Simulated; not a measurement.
# SnLiMgPd, r2SCAN: a self-consistent calculation at fixed positions

Program: an electronic-structure code (development build), plane waves with its own PAW datasets. The cell is strained, with displaced atoms. It was generated, and needn't be a real material.

## Input

Lengths are in Å, energies in eV and positions fractional. Keys for the starting density, mixing and convergence are left out.

```yaml
crystal:
  lattice:
    - [-0.022681, 3.142635, 3.179983]
    - [3.134255, -0.018902, 3.176204]
    - [3.112822, 3.117422, 0.002531]
  atoms:
    - { symbol: Sn, position: [0.983249, 0.021562, 0.995865] }
    - { symbol: Li, position: [0.784256, 0.761376, 0.739948] }
    - { symbol: Mg, position: [0.510284, 0.479046, 0.480895] }
    - { symbol: Pd, position: [0.266376, 0.225365, 0.283957] }
kpoints:
  mp_grid: { grid: [5, 5, 5], shift: [0.5, 0.0, 0.0] }
magnetization:
  spin_polarized: false
scf:
  occupations: { method: fermi_dirac, width: 0.0497 }
  lower_state_search: "off"
hamiltonian:
  pseudopotentials: { kind: paw }
  xc: r2scan
basis:
  ecutwfc: 500
```

## Result

- Free energy: -15157.9316 eV per cell, -3789.4829 eV per atom (its zero depends on the PAW datasets)
- Energy extrapolated to zero smearing: -15157.9282 eV per cell
- Valence electrons: 45
- k-points at the start of the run: 63
- Spin: not polarised

Electrons near each atom are the smooth valence density's integral over a sphere (radii in Å: Sn 1.40, Li 1.40, Mg 1.40, Pd 1.40). The spheres may overlap, only waves up to 11 Å⁻¹ are summed, and the values aren't ionic charges.

| Atom | Electrons |
|---|---|
| Sn 1 | 12.49 |
| Li 2 | 3.01 |
| Mg 3 | 9.15 |
| Pd 4 | 17.56 |

Long-wave Fourier components of the smooth valence density, as the integral over the cell of the density times exp(-iG·r), in electrons:

| h k l | d, Å | Re | Im |
|---|---|---|---|
| 1 0 0 | 3.658 | 0.85 | -9.79 |
| 0 1 0 | 3.652 | 4.02 | -13.4 |
| 1 1 1 | 3.622 | 3.61 | 9.64 |
| 0 0 1 | 3.618 | -1.15 | -11.6 |
| 1 1 0 | 3.177 | 1.78 | 0.16 |
| 1 0 1 | 3.139 | 2.26 | 5.60 |
| 0 1 1 | 3.135 | 1.45 | 1.62 |
| 2 1 1 | 2.235 | 21.7 | -1.56 |
| 1 -1 0 | 2.234 | 21.6 | -2.18 |
| 1 0 -1 | 2.232 | 22.0 | -0.14 |
| 1 2 1 | 2.231 | 21.7 | 0.57 |
| 0 1 -1 | 2.231 | 21.5 | 1.98 |
| 1 1 2 | 2.203 | 21.0 | -1.36 |
| 2 1 0 | 1.915 | -1.07 | 5.94 |

This state isn't known to be the ground state.
